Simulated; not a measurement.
# Sc4Rh4Sb4, PBEsol: a self-consistent calculation at fixed positions

Program: an electronic-structure code (development build), plane waves with its own PAW datasets. The cell is a known structure type with other elements put in, then strained and with its atoms displaced. It was generated, and needn't be a real material.

## Input

Lengths are in Å, energies in eV and positions fractional. Keys for the starting density, mixing and convergence are left out.

```yaml
crystal:
  lattice:
    - [6.947793, 0.082833, 0.017784]
    - [0.051617, 4.435516, -0.018895]
    - [0.018874, -0.03218, 7.147948]
  atoms:
    - { symbol: Sc, position: [0.019425, 0.245509, 0.709316] }
    - { symbol: Sc, position: [0.491473, 0.74709, 0.196848] }
    - { symbol: Sc, position: [0.508715, 0.2565, 0.79885] }
    - { symbol: Sc, position: [0.981828, 0.761446, 0.291406] }
    - { symbol: Rh, position: [0.317765, 0.254247, 0.415734] }
    - { symbol: Rh, position: [0.193143, 0.764531, 0.925831] }
    - { symbol: Rh, position: [0.805201, 0.252789, 0.071653] }
    - { symbol: Rh, position: [0.689259, 0.732774, 0.579456] }
    - { symbol: Sb, position: [0.185834, 0.247027, 0.094336] }
    - { symbol: Sb, position: [0.315637, 0.755255, 0.584397] }
    - { symbol: Sb, position: [0.685548, 0.234336, 0.409867] }
    - { symbol: Sb, position: [0.804045, 0.728975, 0.909786] }
kpoints:
  mp_grid: { grid: [3, 4, 3], shift: [0.5, 0.5, 0.0] }
magnetization:
  spin_polarized: false
scf:
  occupations: { method: fermi_dirac }
  lower_state_search: "off"
hamiltonian:
  pseudopotentials: { kind: paw }
  xc: pbesol
basis:
  ecutwfc: 420
```

## Result

- Free energy: -59443.1404 eV per cell, -4953.5950 eV per atom (its zero depends on the PAW datasets)
- Energy extrapolated to zero smearing: -59443.0388 eV per cell
- Valence electrons: 172
- k-points at the start of the run: 18
- Spin: not polarised

Electrons near each atom are the smooth valence density's integral over a sphere (radii in Å: Sc 1.40, Rh 1.40, Sb 1.40). The spheres may overlap, only waves up to 11 Å⁻¹ are summed, and the values aren't ionic charges.

| Atom | Electrons |
|---|---|
| Sc 1 | 9.54 |
| Sc 2 | 9.58 |
| Sc 3 | 9.56 |
| Sc 4 | 9.55 |
| Rh 5 | 16.68 |
| Rh 6 | 16.60 |
| Rh 7 | 16.66 |
| Rh 8 | 16.65 |
| Sb 9 | 13.58 |
| Sb 10 | 13.53 |
| Sb 11 | 13.55 |
| Sb 12 | 13.59 |

Long-wave Fourier components of the smooth valence density, as its integral over the cell times exp(-iG·r), in electrons:

| h k l | d, Å | Re | Im |
|---|---|---|---|
| 0 0 1 | 7.148 | 1.55 | -0.80 |
| 1 0 0 | 6.946 | -2.53 | 0.61 |
| 1 0 1 | 4.995 | 23.5 | 0.41 |
| 1 0 -1 | 4.968 | 24.9 | 0.19 |
| 0 1 0 | 4.434 | -0.30 | -0.18 |
| 0 1 -1 | 3.783 | 17.1 | 1.33 |
| 1 1 0 | 3.778 | 0.53 | -3.21 |
| 0 1 1 | 3.753 | -17.4 | -1.83 |
| 1 -1 0 | 3.698 | 1.91 | -2.96 |
| 0 0 2 | 3.574 | 20.7 | 0.49 |
| 2 0 0 | 3.473 | -35.3 | -0.41 |
| 1 1 -1 | 3.347 | 5.13 | -3.01 |
| 1 1 1 | 3.334 | 12.4 | -2.55 |
| 1 -1 1 | 3.299 | -7.95 | -1.14 |

This state isn't known to be the ground state.
